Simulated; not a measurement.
# SnS4Cu2Zn, PBE: a self-consistent calculation at fixed positions

Program: an electronic-structure code (development build), plane waves with its own PAW datasets. The cell is disordered. It was generated, and needn't be a real material.

## Input

Lengths are in Å, energies in eV and positions fractional. Keys for the starting density, mixing and convergence are left out.

```yaml
crystal:
  lattice:
    - [6.818317, -0.16169, 0.182256]
    - [0.473387, 6.744051, 0.392211]
    - [-0.255166, -0.318667, 3.786527]
  atoms:
    - { symbol: Sn, position: [0.170769, 0.402968, 0.409671] }
    - { symbol: S, position: [0.849019, 0.171147, 0.460957] }
    - { symbol: S, position: [0.821665, 0.58741, 0.069364] }
    - { symbol: S, position: [0.600308, 0.279623, 0.948877] }
    - { symbol: S, position: [0.995303, 0.786487, 0.591754] }
    - { symbol: Cu, position: [0.260162, 0.055772, 0.89959] }
    - { symbol: Cu, position: [0.589446, 0.876595, 0.466865] }
    - { symbol: Zn, position: [0.390554, 0.636306, 0.939157] }
kpoints:
  mp_grid: { grid: [3, 3, 5], shift: [0.0, 0.5, 0.0] }
magnetization:
  spin_polarized: false
scf:
  occupations: { method: fermi_dirac }
  lower_state_search: "off"
hamiltonian:
  pseudopotentials: { kind: paw }
  xc: pbe
basis:
  ecutwfc: 420
```

## Result

- Free energy: -26196.8358 eV per cell, -3274.6045 eV per atom (its zero depends on the PAW datasets)
- Energy extrapolated to zero smearing: -26196.7378 eV per cell
- Valence electrons: 88
- k-points at the start of the run: 23
- Spin: not polarised

Electrons near each atom are the smooth valence density's integral over a sphere (radii in Å: Sn 1.40, S 1.32, Cu 1.40, Zn 1.40). The spheres may overlap, only waves up to 11 Å⁻¹ are summed, and the values aren't ionic charges.

| Atom | Electrons |
|---|---|
| Sn 1 | 12.05 |
| S 2 | 5.00 |
| S 3 | 5.00 |
| S 4 | 4.97 |
| S 5 | 5.00 |
| Cu 6 | 17.99 |
| Cu 7 | 17.98 |
| Zn 8 | 10.91 |

Long-wave Fourier components of the smooth valence density, as its integral over the cell times exp(-iG·r), in electrons:

| h k l | d, Å | Re | Im |
|---|---|---|---|
| 1 0 0 | 6.810 | -12.8 | -14.2 |
| 0 1 0 | 6.761 | 10.6 | 5.81 |
| 1 1 0 | 4.914 | -18.4 | -11.6 |
| 1 -1 0 | 4.690 | 0.17 | 12.7 |
| 0 0 1 | 3.804 | -1.96 | 5.11 |
| 2 0 0 | 3.405 | -10.5 | -7.90 |
| 0 2 0 | 3.381 | 7.88 | 2.17 |
| 1 0 -1 | 3.375 | -13.2 | -14.3 |
| 0 1 -1 | 3.357 | -2.62 | -14.3 |
| 0 1 1 | 3.276 | -3.63 | 3.29 |
| 1 0 1 | 3.270 | 6.37 | -19.9 |
| 2 1 0 | 3.100 | -6.88 | 7.43 |
| 1 2 0 | 3.086 | -11.8 | -18.0 |
| 1 1 -1 | 3.080 | 12.9 | -21.4 |

This state isn't known to be the ground state.
